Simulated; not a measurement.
# O3SeN2CH2, a composed functional: a self-consistent calculation at fixed positions

Program: an electronic-structure code (development build), plane waves with its own PAW datasets. The system is an isolated atom, molecule or cluster in a periodic box.

## Input

Lengths are in Å, energies in eV and positions fractional. Keys for the starting density, mixing and convergence are left out.

```yaml
crystal:
  lattice:
    - [15.288925, 0.0, 0.0]
    - [0.0, 14.197603, 0.0]
    - [0.0, 0.0, 14.164071]
  atoms:
    - { symbol: O, position: [0.415425038, 0.51248805, 0.593038869] }
    - { symbol: Se, position: [0.404168936, 0.445099415, 0.476861734] }
    - { symbol: "N", position: [0.52715072, 0.440452476, 0.453063724] }
    - { symbol: O, position: [0.572577717, 0.405999955, 0.531015042] }
    - { symbol: O, position: [0.622980269, 0.46131487, 0.572885272] }
    - { symbol: "N", position: [0.613198671, 0.555968081, 0.528742924] }
    - { symbol: C, position: [0.556345159, 0.541800486, 0.457883578] }
    - { symbol: H, position: [0.377019731, 0.571430211, 0.580123845] }
    - { symbol: H, position: [0.536820106, 0.594000045, 0.406961131] }
kpoints:
  mp_grid: { grid: [1, 1, 1], shift: [0.0, 0.0, 0.0] }
magnetization:
  spin_polarized: false
scf:
  occupations: { method: fermi_dirac }
  lower_state_search: "off"
hamiltonian:
  pseudopotentials: { kind: paw }
  xc: { exchange: r2scan, correlation: pbe }
basis:
  ecutwfc: 500
```

## Result

- Free energy: -8225.2663 eV per cell, -913.9185 eV per atom (its zero depends on the PAW datasets)
- Energy extrapolated to zero smearing: -8225.2663 eV per cell
- Valence electrons: 50
- k-points at the start of the run: 1
- Spin: not polarised

Electrons near each atom are the smooth valence density's integral over a sphere (radii in Å: O 0.95, Se 1.40, N 1.02, C 1.06, H 0.66). The spheres may overlap, only waves up to 11 Å⁻¹ are summed, and the values aren't ionic charges.

| Atom | Electrons |
|---|---|
| O 1 | 5.72 |
| Se 2 | 15.23 |
| N 3 | 5.30 |
| O 4 | 6.25 |
| O 5 | 6.10 |
| N 6 | 5.15 |
| C 7 | 4.65 |
| H 8 | 0.89 |
| H 9 | 0.87 |

Long-wave Fourier components of the smooth valence density, as its integral over the cell times exp(-iG·r), in electrons:

| h k l | d, Å | Re | Im |
|---|---|---|---|
| 1 0 0 | 15.289 | -41.5 | -0.07 |
| 0 1 0 | 14.198 | -45.9 | -7.81 |
| 0 0 1 | 14.164 | -46.4 | 3.31 |
| 1 1 0 | 10.404 | 36.7 | 7.06 |
| 1 -1 0 | 10.404 | 39.3 | -6.26 |
| 1 0 1 | 10.390 | 37.0 | -2.10 |
| 1 0 -1 | 10.390 | 40.0 | 2.16 |
| 0 1 1 | 10.027 | 42.3 | 4.35 |
| 0 1 -1 | 10.027 | 42.7 | 10.8 |
| 1 1 1 | 8.385 | -32.3 | -3.55 |
| 1 1 -1 | 8.385 | -35.3 | -10.1 |
| 1 -1 1 | 8.385 | -35.5 | 7.09 |
| 1 -1 -1 | 8.385 | -37.8 | 5.20 |
| 2 0 0 | 7.644 | 20.4 | 0.59 |

This state isn't known to be the ground state.
